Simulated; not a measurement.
# O2NaTl, PBE: a self-consistent calculation at fixed positions

Program: an electronic-structure code (development build), plane waves with its own PAW datasets. The cell is strained, with displaced atoms. It was generated, and needn't be a real material.

## Input

Lengths are in Å, energies in eV and positions fractional. Keys for the starting density, mixing and convergence are left out.

```yaml
crystal:
  lattice:
    - [1.688821, 2.925072, -0.000111]
    - [-1.688908, 2.925122, -9.0e-05]
    - [-6.0e-06, -1.950255, 5.545538]
  atoms:
    - { symbol: O, position: [0.157916, 0.287307, 0.743138] }
    - { symbol: O, position: [0.747839, 0.78244, 0.272915] }
    - { symbol: Na, position: [0.458124, 0.421291, 0.479845] }
    - { symbol: Tl, position: [0.021158, 0.970754, 0.996103] }
kpoints:
  mp_grid: { grid: [6, 6, 3], shift: [0.5, 0.5, 0.5] }
magnetization:
  spin_polarized: false
scf:
  occupations: { method: fermi_dirac, width: 0.0459 }
  lower_state_search: "off"
hamiltonian:
  pseudopotentials: { kind: paw }
  xc: pbe
basis:
  ecutwfc: 420
```

## Result

- Free energy: -14063.9895 eV per cell, -3515.9974 eV per atom (its zero depends on the PAW datasets)
- Energy extrapolated to zero smearing: -14063.9895 eV per cell
- Valence electrons: 34
- k-points at the start of the run: 54
- Spin: not polarised

Electrons near each atom are the smooth valence density's integral over a sphere (radii in Å: O 0.95, Na 1.40, Tl 1.40). The spheres may overlap, only waves up to 11 Å⁻¹ are summed, and the values aren't ionic charges.

| Atom | Electrons |
|---|---|
| O 1 | 5.52 |
| O 2 | 5.52 |
| Na 3 | 8.67 |
| Tl 4 | 11.18 |

Long-wave Fourier components of the smooth valence density, as the integral over the cell of the density times exp(-iG·r), in electrons:

| h k l | d, Å | Re | Im |
|---|---|---|---|
| 0 0 1 | 5.545 | 1.40 | -0.73 |
| 0 1 0 | 2.881 | 0.57 | -1.91 |
| 1 1 -1 | 2.881 | -0.21 | -3.90 |
| 1 0 0 | 2.881 | 2.52 | -1.83 |
| 0 0 2 | 2.773 | 4.26 | 2.76 |
| 0 1 -1 | 2.760 | 3.93 | 4.73 |
| 1 0 -1 | 2.760 | 4.79 | -2.91 |
| 1 1 0 | 2.759 | 2.81 | 4.13 |
| 1 1 -2 | 2.393 | 17.8 | 4.22 |
| 0 1 1 | 2.393 | 17.1 | 2.59 |
| 1 0 1 | 2.393 | 17.4 | 3.36 |
| 0 1 -2 | 2.197 | 0.35 | -0.91 |
| 1 0 -2 | 2.197 | -1.76 | -1.14 |
| 1 1 1 | 2.197 | 3.33 | -4.01 |

This state isn't known to be the ground state.
